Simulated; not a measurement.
# EuAg4In8, PBE: a self-consistent calculation at fixed positions

Program: an electronic-structure code (development build), plane waves with its own PAW datasets. The cell is strained, with displaced atoms. It was generated, and needn't be a real material.

## Input

Lengths are in Å, energies in eV and positions fractional. Keys for the starting density, mixing and convergence are left out.

```yaml
crystal:
  lattice:
    - [-0.077689, -0.039485, 5.780296]
    - [4.988302, -5.124912, 2.857607]
    - [4.908779, 4.967699, -2.98995]
  atoms:
    - { symbol: Eu, position: [0.986967, 0.975945, 0.968213] }
    - { symbol: Ag, position: [0.585606, 0.991422, 0.527531] }
    - { symbol: Ag, position: [0.483436, 0.513002, 0.011664] }
    - { symbol: Ag, position: [0.014733, 0.978794, 0.522484] }
    - { symbol: Ag, position: [0.032751, 0.476057, 0.982639] }
    - { symbol: In, position: [0.001209, 0.332084, 0.373571] }
    - { symbol: In, position: [0.357926, 0.658566, 0.358354] }
    - { symbol: In, position: [0.015982, 0.681907, 0.672693] }
    - { symbol: In, position: [0.646579, 0.342235, 0.655188] }
    - { symbol: In, position: [0.526202, 0.815054, 0.802682] }
    - { symbol: In, position: [0.317483, 0.178238, 0.784609] }
    - { symbol: In, position: [0.478686, 0.229975, 0.180789] }
    - { symbol: In, position: [0.684129, 0.836406, 0.219295] }
kpoints:
  mp_grid: { grid: [4, 3, 3], shift: [0.5, 0.0, 0.5] }
magnetization:
  spin_polarized: false
scf:
  occupations: { method: fermi_dirac }
  lower_state_search: "off"
hamiltonian:
  pseudopotentials: { kind: paw }
  xc: pbe
basis:
  ecutwfc: 420
```

## Result

- Free energy: -83903.9393 eV per cell, -6454.1492 eV per atom (its zero depends on the PAW datasets)
- Energy extrapolated to zero smearing: -83903.4677 eV per cell
- Valence electrons: 197
- k-points at the start of the run: 18
- Spin: not polarised

Electrons near each atom are the smooth valence density's integral over a sphere (radii in Å: Eu 1.40, Ag 1.40, In 1.40). The spheres may overlap, only waves up to 11 Å⁻¹ are summed, and the values aren't ionic charges.

| Atom | Electrons |
|---|---|
| Eu 1 | 14.80 |
| Ag 2 | 18.33 |
| Ag 3 | 18.12 |
| Ag 4 | 18.31 |
| Ag 5 | 18.14 |
| In 6 | 11.38 |
| In 7 | 11.41 |
| In 8 | 11.56 |
| In 9 | 11.44 |
| In 10 | 11.64 |
| In 11 | 11.66 |
| In 12 | 11.61 |
| In 13 | 11.57 |

Long-wave Fourier components of the smooth valence density, as its integral over the cell times exp(-iG·r), in electrons:

| h k l | d, Å | Re | Im |
|---|---|---|---|
| 0 1 0 | 7.164 | 8.81 | 3.48 |
| 0 0 1 | 6.939 | 1.05 | 12.0 |
| 1 0 -1 | 5.049 | -5.66 | -16.5 |
| 1 1 -1 | 5.040 | -3.72 | 1.98 |
| 0 1 -1 | 5.024 | -32.9 | -10.9 |
| 1 0 0 | 4.979 | -5.78 | 2.35 |
| 0 1 1 | 4.945 | -36.4 | 6.18 |
| 1 1 0 | 4.931 | -1.99 | 15.4 |
| 0 2 0 | 3.582 | 24.7 | 16.5 |
| 1 -1 -1 | 3.579 | -2.52 | 1.72 |
| 1 2 -1 | 3.570 | 6.51 | -5.76 |
| 1 -1 0 | 3.568 | 7.99 | 11.8 |
| 1 1 -2 | 3.555 | 1.13 | 8.97 |
| 1 0 -2 | 3.544 | 9.46 | -10.8 |

This state isn't known to be the ground state.
